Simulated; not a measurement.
# Ag2Hg2Sb2Se6, r2SCAN: a self-consistent calculation at fixed positions

Program: an electronic-structure code (development build), plane waves with its own PAW datasets. The cell is a slab in vacuum. It was generated, and needn't be a real material.

## Input

Lengths are in Å, energies in eV and positions fractional. Keys for the starting density, mixing and convergence are left out.

```yaml
crystal:
  lattice:
    - [6.778585, 0.0, 0.0]
    - [-2.03208, -8.153997, 0.0]
    - [0.0, 0.0, 13.493482]
  atoms:
    - { symbol: Ag, position: [0.258917, 0.134054, 0.177129] }
    - { symbol: Ag, position: [0.084901, 0.591839, 0.174967] }
    - { symbol: Hg, position: [0.715519, 0.783183, 0.036817] }
    - { symbol: Hg, position: [0.762227, 0.135738, 0.326649] }
    - { symbol: Sb, position: [0.744685, 0.267117, 0.047075] }
    - { symbol: Sb, position: [0.667842, 0.577581, 0.357957] }
    - { symbol: Se, position: [0.395141, 0.165261, 0.35845] }
    - { symbol: Se, position: [0.332873, 0.643739, 0.376423] }
    - { symbol: Se, position: [0.888387, 0.814752, 0.262968] }
    - { symbol: Se, position: [0.496874, 0.418469, 0.091726] }
    - { symbol: Se, position: [0.005236, 0.34282, 0.187257] }
    - { symbol: Se, position: [0.365879, 0.898028, 0.080605] }
kpoints:
  mp_grid: { grid: [3, 3, 1], shift: [0.0, 0.0, 0.0] }
magnetization:
  spin_polarized: false
scf:
  occupations: { method: fermi_dirac }
  lower_state_search: "off"
hamiltonian:
  pseudopotentials: { kind: paw }
  xc: r2scan
basis:
  ecutwfc: 500
```

## Result

- Free energy: -88726.0192 eV per cell, -7393.8349 eV per atom (its zero depends on the PAW datasets)
- Energy extrapolated to zero smearing: -88725.8904 eV per cell
- Valence electrons: 204
- k-points at the start of the run: 5
- Spin: not polarised

Electrons near each atom are the smooth valence density's integral over a sphere (radii in Å: Ag 1.40, Hg 1.40, Sb 1.40, Se 1.40). The spheres may overlap, only waves up to 11 Å⁻¹ are summed, and the values aren't ionic charges.

| Atom | Electrons |
|---|---|
| Ag 1 | 17.98 |
| Ag 2 | 18.34 |
| Hg 3 | 18.42 |
| Hg 4 | 18.44 |
| Sb 5 | 13.00 |
| Sb 6 | 12.96 |
| Se 7 | 14.83 |
| Se 8 | 14.87 |
| Se 9 | 14.92 |
| Se 10 | 14.98 |
| Se 11 | 15.62 |
| Se 12 | 14.79 |

Long-wave Fourier components of the smooth valence density, as its integral over the cell times exp(-iG·r), in electrons:

| h k l | d, Å | Re | Im |
|---|---|---|---|
| 0 0 1 | 13.493 | 41.8 | -140 |
| 0 1 0 | 8.154 | -5.50 | -4.68 |
| 0 1 1 | 6.979 | -8.99 | 5.47 |
| 0 1 -1 | 6.979 | 9.85 | -2.95 |
| 0 0 2 | 6.747 | -20.6 | -20.3 |
| 1 0 0 | 6.577 | -13.2 | 9.44 |
| 1 0 1 | 5.912 | -1.39 | 1.19 |
| 1 0 -1 | 5.912 | 5.19 | 11.5 |
| 1 -1 0 | 5.858 | -2.72 | -6.42 |
| 1 -1 1 | 5.374 | -8.89 | -2.04 |
| 1 -1 -1 | 5.374 | 3.70 | -8.43 |
| 0 1 2 | 5.198 | -6.89 | 19.2 |
| 0 1 -2 | 5.198 | 4.42 | 6.34 |
| 1 0 2 | 4.710 | -57.4 | -3.83 |

This state isn't known to be the ground state.
